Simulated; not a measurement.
# Ga3, PBE: a self-consistent calculation at fixed positions

Program: an electronic-structure code (development build), plane waves with its own PAW datasets. The cell is a crystal's, with a point defect. It was generated, and needn't be a real material.

## Input

Lengths are in Å, energies in eV and positions fractional. Keys for the starting density, mixing and convergence are left out.

```yaml
crystal:
  lattice:
    - [-2.060151, 0.053736, 2.092926]
    - [2.162456, -4.3091, 2.08776]
    - [2.056143, 4.310258, 2.19639]
  atoms:
    - { symbol: Ga, position: [0.041317, 0.900247, 0.967362] }
    - { symbol: Ga, position: [0.05832, 0.524001, 0.503547] }
    - { symbol: Ga, position: [0.486597, 0.526971, 0.940077] }
kpoints:
  mp_grid: { grid: [6, 4, 4], shift: [0.0, 0.0, 0.0] }
magnetization:
  spin_polarized: false
scf:
  occupations: { method: gaussian, width: 0.0221 }
  lower_state_search: "off"
hamiltonian:
  pseudopotentials: { kind: paw }
  xc: pbe
basis:
  ecutwfc: 420
```

## Result

- Free energy: -11347.5961 eV per cell, -3782.5320 eV per atom (its zero depends on the PAW datasets)
- Energy extrapolated to zero smearing: -11347.5957 eV per cell
- Valence electrons: 39
- k-points at the start of the run: 52
- Spin: not polarised

Electrons near each atom are the smooth valence density's integral over a sphere (radii in Å: Ga 1.40). The spheres may overlap, only waves up to 11 Å⁻¹ are summed, and the values aren't ionic charges.

| Atom | Electrons |
|---|---|
| Ga 1 | 11.99 |
| Ga 2 | 11.82 |
| Ga 3 | 12.04 |

Long-wave Fourier components of the smooth valence density, as its integral over the cell times exp(-iG·r), in electrons:

| h k l | d, Å | Re | Im |
|---|---|---|---|
| 0 1 0 | 4.930 | -12.9 | 10.0 |
| 0 0 1 | 4.930 | 10.1 | 6.58 |
| 0 1 -1 | 4.308 | 11.2 | 8.53 |
| 0 1 1 | 3.006 | 6.06 | 3.29 |
| 1 0 0 | 2.935 | 8.02 | -6.22 |
| 0 2 -1 | 2.591 | 2.28 | 4.03 |
| 0 1 -2 | 2.591 | -5.05 | 9.32 |
| 1 0 1 | 2.560 | -6.72 | -0.96 |
| 1 -1 0 | 2.531 | 5.00 | -2.52 |
| 1 1 0 | 2.513 | 8.57 | 6.28 |
| 1 0 -1 | 2.486 | -8.08 | 1.37 |
| 1 -1 1 | 2.467 | 20.5 | -2.19 |
| 0 2 0 | 2.465 | 17.7 | 2.51 |
| 0 0 2 | 2.465 | 21.2 | 8.34 |

This state isn't known to be the ground state.
